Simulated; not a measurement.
# Cl8Pa2, PBE: a self-consistent calculation at fixed positions

Program: an electronic-structure code (development build), plane waves with its own PAW datasets. The cell is strained, with displaced atoms. It was generated, and needn't be a real material.

## Input

Lengths are in Å, energies in eV and positions fractional. Keys for the starting density, mixing and convergence are left out.

```yaml
crystal:
  lattice:
    - [-4.139373, 4.135554, 3.694058]
    - [4.137962, -4.132141, 3.688657]
    - [4.13196, 4.124728, -3.690236]
  atoms:
    - { symbol: Cl, position: [0.29639, 0.763358, 0.530931] }
    - { symbol: Cl, position: [0.77915, 0.726124, 0.426563] }
    - { symbol: Cl, position: [0.71356, 0.765094, 0.943153] }
    - { symbol: Cl, position: [0.727787, 0.317077, 0.023786] }
    - { symbol: Cl, position: [0.653767, 0.164259, 0.396689] }
    - { symbol: Cl, position: [0.166606, 0.587866, 0.938952] }
    - { symbol: Cl, position: [0.292037, 0.18817, 0.049598] }
    - { symbol: Cl, position: [0.152342, 0.259772, 0.584707] }
    - { symbol: Pa, position: [0.172859, 0.918923, 0.297018] }
    - { symbol: Pa, position: [0.853728, 0.092338, 0.715177] }
kpoints:
  mp_grid: { grid: [3, 3, 3], shift: [0.0, 0.0, 0.5] }
magnetization:
  spin_polarized: false
scf:
  occupations: { method: fermi_dirac, width: 0.0353 }
  lower_state_search: "off"
hamiltonian:
  pseudopotentials: { kind: paw }
  xc: pbe
basis:
  ecutwfc: 420
```

## Result

- Free energy: -35947.2489 eV per cell, -3594.7249 eV per atom (its zero depends on the PAW datasets)
- Energy extrapolated to zero smearing: -35947.1872 eV per cell
- Valence electrons: 82
- k-points at the start of the run: 14
- Spin: not polarised

Electrons near each atom are the smooth valence density's integral over a sphere (radii in Å: Cl 1.28, Pa 1.40). The spheres may overlap, only waves up to 11 Å⁻¹ are summed, and the values aren't ionic charges.

| Atom | Electrons |
|---|---|
| Cl 1 | 6.37 |
| Cl 2 | 6.32 |
| Cl 3 | 6.19 |
| Cl 4 | 6.20 |
| Cl 5 | 6.32 |
| Cl 6 | 6.27 |
| Cl 7 | 6.22 |
| Cl 8 | 6.40 |
| Pa 9 | 9.74 |
| Pa 10 | 9.78 |

Long-wave Fourier components of the smooth valence density, as its integral over the cell times exp(-iG·r), in electrons:

| h k l | d, Å | Re | Im |
|---|---|---|---|
| 1 -1 0 | 5.849 | -0.95 | 0.51 |
| 0 0 1 | 5.839 | -2.92 | -0.25 |
| 1 0 -1 | 5.508 | 4.20 | -3.02 |
| 1 0 0 | 5.507 | 8.51 | 0.27 |
| 0 1 0 | 5.506 | 13.3 | -1.63 |
| 0 1 -1 | 5.502 | -15.0 | -0.54 |
| 1 -1 -1 | 4.135 | 20.1 | -5.21 |
| 1 -1 1 | 4.130 | -18.1 | -1.12 |
| 1 1 -1 | 3.691 | -2.03 | 2.88 |
| 2 -1 -1 | 3.309 | 1.16 | -2.26 |
| 2 -1 0 | 3.307 | -1.78 | 5.83 |
| 1 -2 0 | 3.307 | 1.00 | -3.76 |
| 1 -2 1 | 3.305 | 4.47 | -2.44 |
| 0 1 1 | 3.304 | -4.11 | -5.43 |

This state isn't known to be the ground state.
